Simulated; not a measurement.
# La2NiO4, r2SCAN: a self-consistent calculation at fixed positions

Program: an electronic-structure code (development build), plane waves with its own PAW datasets. The cell is strained, with displaced atoms. It was generated, and needn't be a real material.

## Input

Lengths are in Å, energies in eV and positions fractional. Keys for the starting density, mixing and convergence are left out.

```yaml
crystal:
  lattice:
    - [0.003278, 3.81277, 0.012275]
    - [3.826387, 0.003278, -0.03183]
    - [1.966851, 1.887964, -6.353254]
  atoms:
    - { symbol: La, position: [0.361908, 0.375206, 0.293365] }
    - { symbol: La, position: [0.666902, 0.632088, 0.715995] }
    - { symbol: Ni, position: [0.013305, 0.999663, 0.994392] }
    - { symbol: O, position: [0.488227, 0.022485, 0.978716] }
    - { symbol: O, position: [0.010613, 0.429722, 0.025223] }
    - { symbol: O, position: [0.173111, 0.248359, 0.6288] }
    - { symbol: O, position: [0.79614, 0.828685, 0.353673] }
kpoints:
  mp_grid: { grid: [5, 5, 3], shift: [0.5, 0.5, 0.0] }
magnetization:
  spin_polarized: false
scf:
  occupations: { method: fermi_dirac }
  lower_state_search: "off"
hamiltonian:
  pseudopotentials: { kind: paw }
  xc: r2scan
basis:
  ecutwfc: 500
```

## Result

- Free energy: -20657.4773 eV per cell, -2951.0682 eV per atom (its zero depends on the PAW datasets)
- Energy extrapolated to zero smearing: -20657.4378 eV per cell
- Valence electrons: 64
- k-points at the start of the run: 38
- Spin: not polarised

Electrons near each atom are the smooth valence density's integral over a sphere (radii in Å: La 1.40, Ni 1.38, O 0.95). The spheres may overlap, only waves up to 11 Å⁻¹ are summed, and the values aren't ionic charges.

| Atom | Electrons |
|---|---|
| La 1 | 8.32 |
| La 2 | 8.26 |
| Ni 3 | 18.70 |
| O 4 | 5.79 |
| O 5 | 5.81 |
| O 6 | 5.73 |
| O 7 | 5.68 |

Long-wave Fourier components of the smooth valence density, as its integral over the cell times exp(-iG·r), in electrons:

| h k l | d, Å | Re | Im |
|---|---|---|---|
| 0 0 1 | 6.343 | 16.6 | 0.12 |
| 0 1 1 | 3.680 | 14.9 | -1.65 |
| 1 0 0 | 3.658 | 12.2 | -0.97 |
| 0 1 0 | 3.646 | 10.1 | -3.27 |
| 1 0 1 | 3.645 | 12.2 | -1.33 |
| 0 0 2 | 3.171 | 13.6 | 1.10 |
| 0 1 2 | 2.861 | 11.4 | 1.62 |
| 1 0 -1 | 2.841 | 11.5 | -1.67 |
| 1 0 2 | 2.823 | 11.1 | -5.98 |
| 0 1 -1 | 2.814 | 12.5 | -1.76 |
| 1 1 1 | 2.703 | 19.5 | -3.48 |
| 1 -1 0 | 2.698 | 19.6 | 2.42 |
| 1 -1 -1 | 2.498 | -1.74 | -1.61 |
| 1 1 2 | 2.493 | -0.78 | -0.72 |

This state isn't known to be the ground state.
